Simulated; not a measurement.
# Si8Ir8Ca6, a composed functional: a self-consistent calculation at fixed positions

Program: an electronic-structure code (development build), plane waves with its own PAW datasets. The cell is a slab in vacuum. It was generated, and needn't be a real material.

## Input

Lengths are in Å, energies in eV and positions fractional. Keys for the starting density, mixing and convergence are left out.

```yaml
crystal:
  lattice:
    - [6.555074, 0.0, 0.0]
    - [-2.27998, -6.168092, 0.0]
    - [0.0, 0.0, 20.369461]
  atoms:
    - { symbol: Si, position: [0.236098, 0.284105, 0.193028] }
    - { symbol: Si, position: [0.788137, 0.795903, 0.455713] }
    - { symbol: Si, position: [0.911574, 0.337576, 0.039587] }
    - { symbol: Si, position: [0.370888, 0.771595, 0.298685] }
    - { symbol: Si, position: [0.768809, 0.77068, 0.135581] }
    - { symbol: Si, position: [0.210763, 0.206544, 0.404245] }
    - { symbol: Si, position: [0.328078, 0.907018, 0.047316] }
    - { symbol: Si, position: [0.869249, 0.451044, 0.289305] }
    - { symbol: Ir, position: [0.068212, 0.055245, 0.104625] }
    - { symbol: Ir, position: [0.608097, 0.608421, 0.357341] }
    - { symbol: Ir, position: [0.950177, 0.690979, 0.039518] }
    - { symbol: Ir, position: [0.459094, 0.237647, 0.280263] }
    - { symbol: Ir, position: [0.554504, 0.550213, 0.214961] }
    - { symbol: Ir, position: [0.092259, 0.069644, 0.48539] }
    - { symbol: Ir, position: [0.636267, 0.908647, 0.032389] }
    - { symbol: Ir, position: [0.200703, 0.439184, 0.309744] }
    - { symbol: Ca, position: [0.194462, 0.683548, 0.162176] }
    - { symbol: Ca, position: [0.706606, 0.199326, 0.431098] }
    - { symbol: Ca, position: [0.712287, 0.189184, 0.153673] }
    - { symbol: Ca, position: [0.187565, 0.678892, 0.436417] }
    - { symbol: Ca, position: [0.443916, 0.439277, 0.035616] }
    - { symbol: Ca, position: [0.921486, 0.958158, 0.306746] }
kpoints:
  mp_grid: { grid: [3, 3, 1], shift: [0.5, 0.0, 0.0] }
magnetization:
  spin_polarized: false
scf:
  occupations: { method: fermi_dirac, width: 0.033 }
  lower_state_search: "off"
hamiltonian:
  pseudopotentials: { kind: paw }
  xc: { exchange: slater, correlation: lyp }
basis:
  ecutwfc: 420
```

## Result

- Free energy: -107753.7115 eV per cell, -4897.8960 eV per atom (its zero depends on the PAW datasets)
- Energy extrapolated to zero smearing: -107753.6910 eV per cell
- Valence electrons: 228
- k-points at the start of the run: 5
- Spin: not polarised

Electrons near each atom are the smooth valence density's integral over a sphere (radii in Å: Si 1.40, Ir 1.40, Ca 1.40). The spheres may overlap, only waves up to 11 Å⁻¹ are summed, and the values aren't ionic charges.

| Atom | Electrons |
|---|---|
| Si 1 | 3.90 |
| Si 2 | 3.48 |
| Si 3 | 3.37 |
| Si 4 | 3.82 |
| Si 5 | 3.92 |
| Si 6 | 4.52 |
| Si 7 | 4.16 |
| Si 8 | 3.51 |
| Ir 9 | 16.20 |
| Ir 10 | 16.03 |
| Ir 11 | 16.15 |
| Ir 12 | 16.21 |
| Ir 13 | 16.36 |
| Ir 14 | 16.34 |
| Ir 15 | 16.14 |
| Ir 16 | 16.57 |
| Ca 17 | 8.61 |
| Ca 18 | 8.37 |
| Ca 19 | 8.58 |
| Ca 20 | 8.43 |
| Ca 21 | 8.41 |
| Ca 22 | 8.56 |

Long-wave Fourier components of the smooth valence density, as its integral over the cell times exp(-iG·r), in electrons:

| h k l | d, Å | Re | Im |
|---|---|---|---|
| 0 0 1 | 20.369 | 14.5 | -136 |
| 0 0 2 | 10.185 | 11.5 | -2.71 |
| 0 0 3 | 6.790 | 23.4 | -38.9 |
| 0 1 0 | 6.168 | -4.66 | 4.14 |
| 1 0 0 | 6.149 | -0.50 | -1.35 |
| 0 1 1 | 5.903 | -0.78 | 38.3 |
| 0 1 -1 | 5.903 | 9.16 | -1.13 |
| 1 0 1 | 5.886 | -6.79 | 29.4 |
| 1 0 -1 | 5.886 | 1.38 | 1.40 |
| 1 -1 0 | 5.388 | 43.1 | 1.70 |
| 0 1 2 | 5.276 | 42.6 | -0.47 |
| 0 1 -2 | 5.276 | 30.9 | 37.7 |
| 1 0 2 | 5.264 | 35.7 | -3.75 |
| 1 0 -2 | 5.264 | 28.3 | 21.3 |

This state isn't known to be the ground state.
